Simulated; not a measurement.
# Si4N4O2, revPBE: a self-consistent calculation at fixed positions

Program: an electronic-structure code (development build), plane waves with its own PAW datasets. The cell is strained, with displaced atoms. It was generated, and needn't be a real material.

## Input

Lengths are in Å, energies in eV and positions fractional. Keys for the starting density, mixing and convergence are left out.

```yaml
crystal:
  lattice:
    - [4.330046, 2.679765, 1.4e-05]
    - [4.33027, -2.680128, 2.7e-05]
    - [-2.2e-05, 1.2e-05, -4.735021]
  atoms:
    - { symbol: Si, position: [0.338828, 0.020732, 0.717901] }
    - { symbol: Si, position: [0.673757, 0.967183, 0.203757] }
    - { symbol: Si, position: [0.96372, 0.658163, 0.695669] }
    - { symbol: Si, position: [0.017813, 0.329765, 0.212079] }
    - { symbol: "N", position: [0.335971, 0.096116, 0.330719] }
    - { symbol: "N", position: [0.652834, 0.91359, 0.84694] }
    - { symbol: "N", position: [0.880899, 0.664137, 0.345508] }
    - { symbol: "N", position: [0.066574, 0.340949, 0.877453] }
    - { symbol: O, position: [0.203426, 0.769505, 0.757729] }
    - { symbol: O, position: [0.778009, 0.217234, 0.272934] }
kpoints:
  mp_grid: { grid: [4, 4, 4], shift: [0.0, 0.0, 0.5] }
magnetization:
  spin_polarized: false
scf:
  occupations: { method: methfessel_paxton, width: 0.1513 }
  lower_state_search: "off"
hamiltonian:
  pseudopotentials: { kind: paw }
  xc: revpbe
basis:
  ecutwfc: 420
```

## Result

- Free energy: -5238.5435 eV per cell, -523.8544 eV per atom (its zero depends on the PAW datasets)
- Energy extrapolated to zero smearing: -5238.5435 eV per cell
- Valence electrons: 48
- k-points at the start of the run: 32
- Spin: not polarised

Electrons near each atom are the smooth valence density's integral over a sphere (radii in Å: Si 1.40, N 1.02, O 0.95). The spheres may overlap, only waves up to 11 Å⁻¹ are summed, and the values aren't ionic charges.

| Atom | Electrons |
|---|---|
| Si 1 | 5.89 |
| Si 2 | 6.91 |
| Si 3 | 6.59 |
| Si 4 | 7.29 |
| N 5 | 5.44 |
| N 6 | 5.55 |
| N 7 | 5.59 |
| N 8 | 5.48 |
| O 9 | 5.96 |
| O 10 | 6.03 |

Long-wave Fourier components of the smooth valence density, as its integral over the cell times exp(-iG·r), in electrons:

| h k l | d, Å | Re | Im |
|---|---|---|---|
| 0 0 1 | 4.735 | 0.54 | -0.83 |
| 0 1 0 | 4.558 | 6.42 | -0.03 |
| 1 0 0 | 4.558 | 6.95 | 1.51 |
| 1 1 0 | 4.330 | -10.0 | -0.37 |
| 0 1 -1 | 3.284 | 9.48 | -1.31 |
| 0 1 1 | 3.284 | -9.47 | -1.87 |
| 1 0 -1 | 3.284 | -8.10 | -0.17 |
| 1 0 1 | 3.284 | 9.00 | 0.69 |
| 1 1 -1 | 3.196 | -0.01 | -1.33 |
| 1 1 1 | 3.195 | -1.90 | 0.31 |
| 1 -1 0 | 2.680 | -8.51 | -0.03 |
| 1 2 0 | 2.542 | -5.79 | 0.25 |
| 2 1 0 | 2.542 | -3.63 | -1.62 |
| 0 0 2 | 2.368 | -12.3 | 11.4 |

This state isn't known to be the ground state.
